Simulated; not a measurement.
# O2H2, PBE: a self-consistent calculation at fixed positions

Program: an electronic-structure code (development build), plane waves with its own PAW datasets. The system is an isolated atom, molecule or cluster in a periodic box.

## Input

Lengths are in Å, energies in eV and positions fractional. Keys for the starting density, mixing and convergence are left out.

```yaml
crystal:
  lattice:
    - [12.918504, 0.0, 0.0]
    - [0.0, 11.065207, 0.0]
    - [0.0, 0.0, 11.088053]
  atoms:
    - { symbol: O, position: [0.545648302, 0.471160431, 0.523007243] }
    - { symbol: O, position: [0.466213996, 0.528839569, 0.470189669] }
    - { symbol: H, position: [0.59643255, 0.525245842, 0.529810331] }
    - { symbol: H, position: [0.40356745, 0.516772587, 0.515864031] }
kpoints:
  mp_grid: { grid: [1, 1, 1], shift: [0.0, 0.0, 0.0] }
magnetization:
  spin_polarized: false
scf:
  occupations: { method: fermi_dirac, width: 0.0108 }
  lower_state_search: "off"
hamiltonian:
  pseudopotentials: { kind: paw }
  xc: pbe
basis:
  ecutwfc: 420
```

## Result

- Free energy: -1162.6539 eV per cell, -290.6635 eV per atom (its zero depends on the PAW datasets)
- Energy extrapolated to zero smearing: -1162.6539 eV per cell
- Valence electrons: 14
- k-points at the start of the run: 1
- Spin: not polarised

Electrons near each atom are the smooth valence density's integral over a sphere (radii in Å: O 0.95, H 0.66). The spheres may overlap, only waves up to 11 Å⁻¹ are summed, and the values aren't ionic charges.

| Atom | Electrons |
|---|---|
| O 1 | 6.08 |
| O 2 | 6.01 |
| H 3 | 1.28 |
| H 4 | 1.06 |

Long-wave Fourier components of the smooth valence density, as its integral over the cell times exp(-iG·r), in electrons:

| h k l | d, Å | Re | Im |
|---|---|---|---|
| 1 0 0 | 12.918 | -13.1 | 0.44 |
| 0 0 1 | 11.088 | -13.4 | -0.08 |
| 0 1 0 | 11.065 | -13.4 | 0.16 |
| 1 0 1 | 8.414 | 12.0 | -0.32 |
| 1 0 -1 | 8.414 | 13.1 | -0.55 |
| 1 1 0 | 8.404 | 13.1 | -0.58 |
| 1 -1 0 | 8.404 | 12.0 | -0.27 |
| 0 1 1 | 7.832 | 13.1 | -0.08 |
| 0 1 -1 | 7.832 | 12.5 | -0.23 |
| 1 1 1 | 6.697 | -12.3 | 0.45 |
| 1 1 -1 | 6.697 | -12.7 | 0.67 |
| 1 -1 1 | 6.697 | -10.6 | 0.16 |
| 1 -1 -1 | 6.697 | -12.3 | 0.37 |
| 2 0 0 | 6.459 | 10.7 | -0.76 |

This state isn't known to be the ground state.
